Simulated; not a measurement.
# La2Ge2Ti2, PBEsol: a self-consistent calculation at fixed positions

Program: an electronic-structure code (development build), plane waves with its own PAW datasets. The cell is a known structure type with other elements put in, at an estimated volume. It was generated, and needn't be a real material.

## Input

Lengths are in Å, energies in eV and positions fractional. Keys for the starting density, mixing and convergence are left out.

```yaml
crystal:
  lattice:
    - [4.223856, 0.0, 0.0]
    - [0.0, 4.223856, 0.0]
    - [0.0, 0.0, 7.959501]
  atoms:
    - { symbol: La, position: [0.25, 0.25, 0.658] }
    - { symbol: La, position: [0.75, 0.75, 0.342] }
    - { symbol: Ge, position: [0.25, 0.25, 0.257] }
    - { symbol: Ge, position: [0.75, 0.75, 0.743] }
    - { symbol: Ti, position: [0.75, 0.25, 0.0] }
    - { symbol: Ti, position: [0.25, 0.75, 0.0] }
kpoints:
  mp_grid: { grid: [4, 4, 3], shift: [0.0, 0.0, 0.5] }
magnetization:
  spin_polarized: false
scf:
  occupations: { method: fermi_dirac }
  lower_state_search: "off"
hamiltonian:
  pseudopotentials: { kind: paw }
  xc: pbesol
basis:
  ecutwfc: 420
```

## Result

- Free energy: -25780.6150 eV per cell, -4296.7692 eV per atom (its zero depends on the PAW datasets)
- Energy extrapolated to zero smearing: -25780.4819 eV per cell
- Valence electrons: 74
- k-points at the start of the run: 12
- Spin: not polarised

Electrons near each atom are the smooth valence density's integral over a sphere (radii in Å: La 1.40, Ge 1.40, Ti 1.40). The spheres may overlap, only waves up to 11 Å⁻¹ are summed, and the values aren't ionic charges.

| Atom | Electrons |
|---|---|
| La 1 | 8.28 |
| La 2 | 8.28 |
| Ge 3 | 13.08 |
| Ge 4 | 13.08 |
| Ti 5 | 10.65 |
| Ti 6 | 10.65 |

Long-wave Fourier components of the smooth valence density, as its integral over the cell times exp(-iG·r), in electrons:

| h k l | d, Å | Re | Im |
|---|---|---|---|
| 0 0 1 | 7.960 | 10.8 | 0.00 |
| 0 0 2 | 3.980 | -9.60 | 0.00 |
| 0 1 1 | 3.731 | -12.5 | 0.00 |
| 0 1 -1 | 3.731 | 12.5 | 0.00 |
| 1 0 1 | 3.731 | -12.5 | 0.00 |
| 1 0 -1 | 3.731 | 12.5 | 0.00 |
| 1 1 0 | 2.987 | -12.9 | 0.00 |
| 1 -1 0 | 2.987 | 12.9 | 0.00 |
| 0 1 2 | 2.897 | -5.08 | 0.00 |
| 0 1 -2 | 2.897 | 5.08 | 0.00 |
| 1 0 2 | 2.897 | -5.08 | 0.00 |
| 1 0 -2 | 2.897 | 5.08 | 0.00 |
| 1 1 1 | 2.796 | 18.3 | 0.00 |
| 1 1 -1 | 2.796 | 18.3 | 0.00 |

This state isn't known to be the ground state.
